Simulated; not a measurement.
# Ba2I2F2, a composed functional: a self-consistent calculation at fixed positions

Program: an electronic-structure code (development build), plane waves with its own PAW datasets. The cell is strained, with displaced atoms. It was generated, and needn't be a real material.

## Input

Lengths are in Å, energies in eV and positions fractional. Keys for the starting density, mixing and convergence are left out.

```yaml
crystal:
  lattice:
    - [4.699431, -0.017203, -0.014724]
    - [-0.017203, 4.762387, 0.053731]
    - [-0.02519, 0.091922, 8.246211]
  atoms:
    - { symbol: Ba, position: [0.224093, 0.230561, 0.116479] }
    - { symbol: Ba, position: [0.700988, 0.774174, 0.819953] }
    - { symbol: I, position: [0.26008, 0.267705, 0.636437] }
    - { symbol: I, position: [0.704142, 0.709122, 0.327295] }
    - { symbol: F, position: [0.694371, 0.233301, 0.028841] }
    - { symbol: F, position: [0.266448, 0.78766, 0.033314] }
kpoints:
  mp_grid: { grid: [4, 4, 3], shift: [0.5, 0.0, 0.0] }
magnetization:
  spin_polarized: false
scf:
  occupations: { method: fermi_dirac }
  lower_state_search: "off"
hamiltonian:
  pseudopotentials: { kind: paw }
  xc: { exchange: pbe, correlation: vwn5 }
basis:
  ecutwfc: 420
```

## Result

- Free energy: -28823.7450 eV per cell, -4803.9575 eV per atom (its zero depends on the PAW datasets)
- Energy extrapolated to zero smearing: -28823.7450 eV per cell
- Valence electrons: 68
- k-points at the start of the run: 24
- Spin: not polarised

Electrons near each atom are the smooth valence density's integral over a sphere (radii in Å: Ba 1.40, I 1.40, F 0.96). The spheres may overlap, only waves up to 11 Å⁻¹ are summed, and the values aren't ionic charges.

| Atom | Electrons |
|---|---|
| Ba 1 | 7.48 |
| Ba 2 | 7.31 |
| I 3 | 15.16 |
| I 4 | 15.19 |
| F 5 | 6.75 |
| F 6 | 6.76 |

Long-wave Fourier components of the smooth valence density, as the integral over the cell of the density times exp(-iG·r), in electrons:

| h k l | d, Å | Re | Im |
|---|---|---|---|
| 0 0 1 | 8.245 | 5.43 | -2.92 |
| 0 1 0 | 4.761 | -1.11 | -0.58 |
| 1 0 0 | 4.699 | -8.46 | -1.11 |
| 0 1 1 | 4.164 | 17.8 | 2.21 |
| 0 0 2 | 4.122 | -0.29 | -8.11 |
| 1 0 -1 | 4.093 | -12.7 | -0.61 |
| 0 1 -1 | 4.084 | -6.99 | -1.16 |
| 1 0 1 | 4.072 | 11.5 | 1.48 |
| 1 -1 0 | 3.357 | 18.6 | 0.69 |
| 1 1 0 | 3.333 | -17.6 | -4.99 |
| 0 1 2 | 3.152 | -22.1 | -9.03 |
| 1 -1 -1 | 3.131 | -16.6 | -3.08 |
| 1 0 -2 | 3.108 | 25.6 | -4.54 |
| 1 1 1 | 3.102 | 10.6 | -1.90 |

This state isn't known to be the ground state.
